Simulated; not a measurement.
# Co5Dy, r2SCAN: a self-consistent calculation at fixed positions

Program: an electronic-structure code (development build), plane waves with its own PAW datasets. The cell is a known structure type with other elements put in, at an estimated volume. It was generated, and needn't be a real material.

## Input

Lengths are in Å, energies in eV and positions fractional. Keys for the starting density, mixing and convergence are left out.

```yaml
crystal:
  lattice:
    - [5.001062, 0.0, 0.0]
    - [-2.500531, 4.331049, 0.0]
    - [0.0, 0.0, 4.025516]
  atoms:
    - { symbol: Co, position: [0.3333, 0.6667, 0.0] }
    - { symbol: Co, position: [0.6666, 0.3333, 0.0] }
    - { symbol: Co, position: [0.5, 0.0, 0.5] }
    - { symbol: Co, position: [0.5, 0.5, 0.5] }
    - { symbol: Co, position: [0.0, 0.5, 0.5] }
    - { symbol: Dy, position: [0.0, 0.0, 0.0] }
kpoints:
  mp_grid: { grid: [4, 4, 5], shift: [0.0, 0.0, 0.5] }
magnetization:
  spin_polarized: false
scf:
  occupations: { method: cold, width: 0.0397 }
hamiltonian:
  pseudopotentials: { kind: paw }
  xc: r2scan
basis:
  ecutwfc: 500
```

## Result

- Free energy: -36268.5559 eV per cell, -6044.7593 eV per atom (its zero depends on the PAW datasets)
- Energy extrapolated to zero smearing: -36268.5566 eV per cell
- Valence electrons: 105
- k-points at the start of the run: 42 (the crystal's symmetry wasn't imposed)
- Spin: not polarised

Electrons near each atom are the smooth valence density's integral over a sphere (radii in Å: Co 1.39, Dy 1.40). The spheres may overlap, only waves up to 11 Å⁻¹ are summed, and the values aren't ionic charges.

| Atom | Electrons |
|---|---|
| Co 1 | 16.78 |
| Co 2 | 16.78 |
| Co 3 | 16.86 |
| Co 4 | 16.86 |
| Co 5 | 16.86 |
| Dy 6 | 17.79 |

Long-wave Fourier components of the smooth valence density, as its integral over the cell times exp(-iG·r), in electrons:

| h k l | d, Å | Re | Im |
|---|---|---|---|
| 0 1 0 | 4.331 | -13.6 | 0.00 |
| 1 0 0 | 4.331 | -13.6 | 0.00 |
| 1 -1 0 | 4.331 | -13.6 | 0.00 |
| 0 0 1 | 4.026 | 0.81 | 0.00 |
| 0 1 1 | 2.949 | 12.4 | 0.00 |
| 0 1 -1 | 2.949 | 12.4 | 0.00 |
| 1 0 1 | 2.949 | 12.4 | 0.00 |
| 1 0 -1 | 2.949 | 12.4 | 0.00 |
| 1 -1 1 | 2.949 | 12.4 | 0.00 |
| 1 -1 -1 | 2.949 | 12.4 | 0.00 |
| 1 1 0 | 2.501 | 22.1 | 0.01 |
| 1 -2 0 | 2.501 | 22.1 | 0.01 |
| 2 -1 0 | 2.501 | 22.1 | 0.01 |
| 0 2 0 | 2.166 | 29.7 | 0.00 |

This state isn't known to be the ground state.
